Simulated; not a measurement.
# BAg, HSE06: a self-consistent calculation at fixed positions

Program: an electronic-structure code (development build), plane waves with its own PAW datasets. The cell is a known structure type with other elements put in, at an estimated volume. It was generated, and needn't be a real material.

## Input

Lengths are in Å, energies in eV and positions fractional. Keys for the starting density, mixing and convergence are left out.

```yaml
crystal:
  lattice:
    - [2.947191, 0.0, 0.0]
    - [0.0, 2.947191, 0.0]
    - [0.0, 0.0, 2.947191]
  atoms:
    - { symbol: B, position: [0.0, 0.0, 0.0] }
    - { symbol: Ag, position: [0.5, 0.5, 0.5] }
kpoints:
  mp_grid: { grid: [4, 4, 4], shift: [0, 0, 0] }
magnetization:
  spin_polarized: false
scf:
  occupations: { method: fermi_dirac }
hamiltonian:
  pseudopotentials: { kind: paw }
  xc: hse06
basis:
  ecutwfc: 420
```

## Result

The hybrid ran on the mesh above. Its free energy and density were then corrected to a 6×6×6 mesh, by adding the change that a PBE run showed between the two meshes.

- Free energy: -7746.7453 eV per cell, -3873.3726 eV per atom (its zero depends on the PAW datasets)
- Valence electrons: 22
- k-points at the start of the run: 10
- Spin: not polarised

Electrons near each atom are the smooth valence density's integral over a sphere (radii in Å: B 1.15, Ag 1.40). The spheres may overlap, only waves up to 11 Å⁻¹ are summed, and the values aren't ionic charges.

| Atom | Electrons |
|---|---|
| B 1 | 2.28 |
| Ag 2 | 18.22 |

Long-wave Fourier components of the smooth valence density, as its integral over the cell times exp(-iG·r), in electrons:

| h k l | d, Å | Re | Im |
|---|---|---|---|
| 0 0 1 | 2.947 | -11.2 | 0.00 |
| 0 1 0 | 2.947 | -11.2 | 0.00 |
| 1 0 0 | 2.947 | -11.2 | 0.00 |
| 0 1 1 | 2.084 | 9.26 | 0.00 |
| 0 1 -1 | 2.084 | 9.26 | 0.00 |
| 1 0 1 | 2.084 | 9.26 | 0.00 |
| 1 0 -1 | 2.084 | 9.26 | 0.00 |
| 1 1 0 | 2.084 | 9.26 | 0.00 |
| 1 -1 0 | 2.084 | 9.26 | 0.00 |
| 1 1 1 | 1.702 | -6.38 | 0.00 |
| 1 1 -1 | 1.702 | -6.38 | 0.00 |
| 1 -1 1 | 1.702 | -6.38 | 0.00 |
| 1 -1 -1 | 1.702 | -6.38 | 0.00 |
| 0 0 2 | 1.474 | 4.87 | 0.00 |

This state isn't known to be the ground state.
